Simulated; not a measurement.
# Pt2P3, PBE: a self-consistent calculation at fixed positions

Program: an electronic-structure code (development build), plane waves with its own PAW datasets. The cell is a known structure type with other elements put in, then strained and with its atoms displaced. It was generated, and needn't be a real material.

## Input

Lengths are in Å, energies in eV and positions fractional. Keys for the starting density, mixing and convergence are left out.

```yaml
crystal:
  lattice:
    - [4.07425, -0.00877, 0.021407]
    - [-2.04472, 3.53301, 0.002584]
    - [0.026226, 0.018796, 5.08661]
  atoms:
    - { symbol: Pt, position: [0.363015, 0.685811, 0.140662] }
    - { symbol: Pt, position: [0.687554, 0.342069, 0.8117] }
    - { symbol: P, position: [0.0265, 0.030441, 0.003531] }
    - { symbol: P, position: [0.350481, 0.66578, 0.64307] }
    - { symbol: P, position: [0.712308, 0.371817, 0.368929] }
kpoints:
  mp_grid: { grid: [5, 5, 4], shift: [0.0, 0.5, 0.5] }
magnetization:
  spin_polarized: false
scf:
  occupations: { method: fermi_dirac }
  lower_state_search: "off"
hamiltonian:
  pseudopotentials: { kind: paw }
  xc: pbe
basis:
  ecutwfc: 420
```

## Result

- Free energy: -27311.6397 eV per cell, -5462.3279 eV per atom (its zero depends on the PAW datasets)
- Energy extrapolated to zero smearing: -27311.6003 eV per cell
- Valence electrons: 51
- k-points at the start of the run: 50
- Spin: not polarised

Electrons near each atom are the smooth valence density's integral over a sphere (radii in Å: Pt 1.40, P 1.39). The spheres may overlap, only waves up to 11 Å⁻¹ are summed, and the values aren't ionic charges.

| Atom | Electrons |
|---|---|
| Pt 1 | 17.36 |
| Pt 2 | 17.44 |
| P 3 | 4.96 |
| P 4 | 4.76 |
| P 5 | 4.76 |

Long-wave Fourier components of the smooth valence density, as its integral over the cell times exp(-iG·r), in electrons:

| h k l | d, Å | Re | Im |
|---|---|---|---|
| 0 0 1 | 5.086 | 14.0 | 2.35 |
| 1 -1 0 | 3.535 | -12.2 | 1.13 |
| 0 1 0 | 3.529 | -12.0 | 0.91 |
| 1 0 0 | 3.522 | -12.3 | 2.02 |
| 1 0 1 | 2.913 | -16.4 | -0.85 |
| 1 -1 1 | 2.910 | 10.6 | 0.96 |
| 0 1 1 | 2.909 | 11.8 | 0.47 |
| 1 -1 -1 | 2.896 | -15.7 | 4.57 |
| 0 1 -1 | 2.889 | -15.6 | 4.40 |
| 1 0 -1 | 2.878 | 9.53 | -2.99 |
| 0 0 2 | 2.543 | -7.64 | -2.60 |
| 1 0 2 | 2.074 | -6.92 | -0.90 |
| 0 1 2 | 2.071 | 14.3 | 2.70 |
| 1 -1 2 | 2.070 | 14.3 | 2.99 |

This state isn't known to be the ground state.
